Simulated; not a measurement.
# SrPt3Al2, a composed functional: a self-consistent calculation at fixed positions

Program: an electronic-structure code (development build), plane waves with its own PAW datasets. The cell is a known structure type with other elements put in, at an estimated volume, with no exact symmetry. It was generated, and needn't be a real material.

## Input

Lengths are in Å, energies in eV and positions fractional. Keys for the starting density, mixing and convergence are left out.

```yaml
crystal:
  lattice:
    - [5.8391218, 0.00571136, 0.03918271]
    - [-2.9146142, 4.95340354, -0.0646457]
    - [0.02694207, -0.03577238, 3.95519135]
  atoms:
    - { symbol: Sr, position: [0.020403, 0.968205, 0.05455] }
    - { symbol: Pt, position: [0.489876, 0.019462, 0.468264] }
    - { symbol: Pt, position: [0.537765, 0.522158, 0.517759] }
    - { symbol: Pt, position: [0.005227, 0.449774, 0.567258] }
    - { symbol: Al, position: [0.709497, 0.384377, 0.062781] }
    - { symbol: Al, position: [0.280785, 0.655919, 0.025206] }
kpoints:
  mp_grid: { grid: [4, 4, 5], shift: [0.0, 0.0, 0.0] }
magnetization:
  spin_polarized: false
scf:
  occupations: { method: fermi_dirac }
  lower_state_search: "off"
hamiltonian:
  pseudopotentials: { kind: paw }
  xc:
    exchange: { pbe: { weight: 1.0, kappa: 1.074, mu: 0.2688 } }
    correlation: { pbe: { weight: 1.0, beta: 0.057 } }
basis:
  ecutwfc: 420
```

## Result

- Free energy: -42526.5615 eV per cell, -7087.7603 eV per atom (its zero depends on the PAW datasets)
- Energy extrapolated to zero smearing: -42526.5252 eV per cell
- Valence electrons: 70
- k-points at the start of the run: 42
- Spin: not polarised

Electrons near each atom are the smooth valence density's integral over a sphere (radii in Å: Sr 1.40, Pt 1.40, Al 1.40). The spheres may overlap, only waves up to 11 Å⁻¹ are summed, and the values aren't ionic charges.

| Atom | Electrons |
|---|---|
| Sr 1 | 8.11 |
| Pt 2 | 17.05 |
| Pt 3 | 17.03 |
| Pt 4 | 17.19 |
| Al 5 | 2.64 |
| Al 6 | 2.51 |

Long-wave Fourier components of the smooth valence density, as its integral over the cell times exp(-iG·r), in electrons:

| h k l | d, Å | Re | Im |
|---|---|---|---|
| 1 0 0 | 5.035 | -8.11 | 1.13 |
| 1 -1 0 | 5.026 | -8.99 | -1.78 |
| 0 1 0 | 4.956 | -9.23 | -2.65 |
| 0 0 1 | 3.954 | -30.5 | 1.56 |
| 1 -1 1 | 3.140 | 10.4 | -4.18 |
| 0 1 -1 | 3.119 | 12.3 | 13.3 |
| 1 0 1 | 3.114 | 15.5 | 2.02 |
| 1 0 -1 | 3.106 | 16.2 | -6.42 |
| 1 -1 -1 | 3.077 | 15.4 | 0.39 |
| 0 1 1 | 3.064 | 14.6 | -5.24 |
| 2 -1 0 | 2.919 | -4.90 | 8.36 |
| 1 1 0 | 2.878 | -5.80 | -5.91 |
| 1 -2 0 | 2.873 | -7.69 | -11.9 |
| 2 0 0 | 2.518 | 29.0 | -4.56 |

This state isn't known to be the ground state.
